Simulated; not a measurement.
# MgIr5RuAs4, r2SCAN: a self-consistent calculation at fixed positions

Program: an electronic-structure code (development build), plane waves with its own PAW datasets. The cell is a crystal's, with a point defect. It was generated, and needn't be a real material.

## Input

Lengths are in Å, energies in eV and positions fractional. Keys for the starting density, mixing and convergence are left out.

```yaml
crystal:
  lattice:
    - [3.772914, 6.342983, 0.009283]
    - [-3.798984, 6.358035, 0.02163]
    - [-0.006134, 0.008866, 3.711777]
  atoms:
    - { symbol: Mg, position: [0.021612, 0.996196, 0.008811] }
    - { symbol: Ir, position: [0.53084, 0.940384, 0.963608] }
    - { symbol: Ir, position: [0.932458, 0.569501, 0.971948] }
    - { symbol: Ir, position: [0.515685, 0.515756, 0.00398] }
    - { symbol: Ir, position: [0.182642, 0.638478, 0.490221] }
    - { symbol: Ir, position: [0.590092, 0.204856, 0.488364] }
    - { symbol: Ru, position: [0.160217, 0.191441, 0.477341] }
    - { symbol: As, position: [0.351596, 0.3215, 0.95977] }
    - { symbol: As, position: [0.799694, 0.35375, 0.401474] }
    - { symbol: As, position: [0.35343, 0.801284, 0.478373] }
    - { symbol: As, position: [0.847553, 0.788929, 0.471353] }
kpoints:
  mp_grid: { grid: [3, 3, 5], shift: [0.0, 0.0, 0.0] }
magnetization:
  spin_polarized: false
scf:
  occupations: { method: methfessel_paxton, width: 0.2053 }
  lower_state_search: "off"
hamiltonian:
  pseudopotentials: { kind: paw }
  xc: r2scan
basis:
  ecutwfc: 500
```

## Result

- Free energy: -87017.6455 eV per cell, -7910.6950 eV per atom (its zero depends on the PAW datasets)
- Energy extrapolated to zero smearing: -87017.6434 eV per cell
- Valence electrons: 171
- k-points at the start of the run: 23
- Spin: not polarised

Electrons near each atom are the smooth valence density's integral over a sphere (radii in Å: Mg 1.40, Ir 1.40, Ru 1.40, As 1.40). The spheres may overlap, only waves up to 11 Å⁻¹ are summed, and the values aren't ionic charges.

| Atom | Electrons |
|---|---|
| Mg 1 | 8.91 |
| Ir 2 | 15.89 |
| Ir 3 | 16.11 |
| Ir 4 | 16.26 |
| Ir 5 | 16.59 |
| Ir 6 | 16.28 |
| Ru 7 | 15.15 |
| As 8 | 14.84 |
| As 9 | 14.60 |
| As 10 | 14.79 |
| As 11 | 14.90 |

Long-wave Fourier components of the smooth valence density, as its integral over the cell times exp(-iG·r), in electrons:

| h k l | d, Å | Re | Im |
|---|---|---|---|
| 0 1 0 | 6.515 | -12.4 | 0.37 |
| 1 0 0 | 6.492 | -10.3 | -6.03 |
| 1 1 0 | 6.350 | -3.70 | 9.87 |
| 1 -1 0 | 3.786 | -7.36 | -12.8 |
| 0 0 1 | 3.712 | -12.8 | -6.48 |
| 1 2 0 | 3.702 | -13.0 | -9.77 |
| 2 1 0 | 3.689 | -11.8 | -9.76 |
| 0 2 0 | 3.258 | -13.2 | 3.52 |
| 2 0 0 | 3.246 | 9.66 | 8.82 |
| 0 1 1 | 3.232 | -10.7 | 0.57 |
| 1 0 -1 | 3.223 | -18.9 | 7.38 |
| 1 0 1 | 3.222 | -7.68 | -2.34 |
| 0 1 -1 | 3.218 | -5.55 | -2.94 |
| 1 1 1 | 3.211 | -19.9 | -8.25 |

This state isn't known to be the ground state.
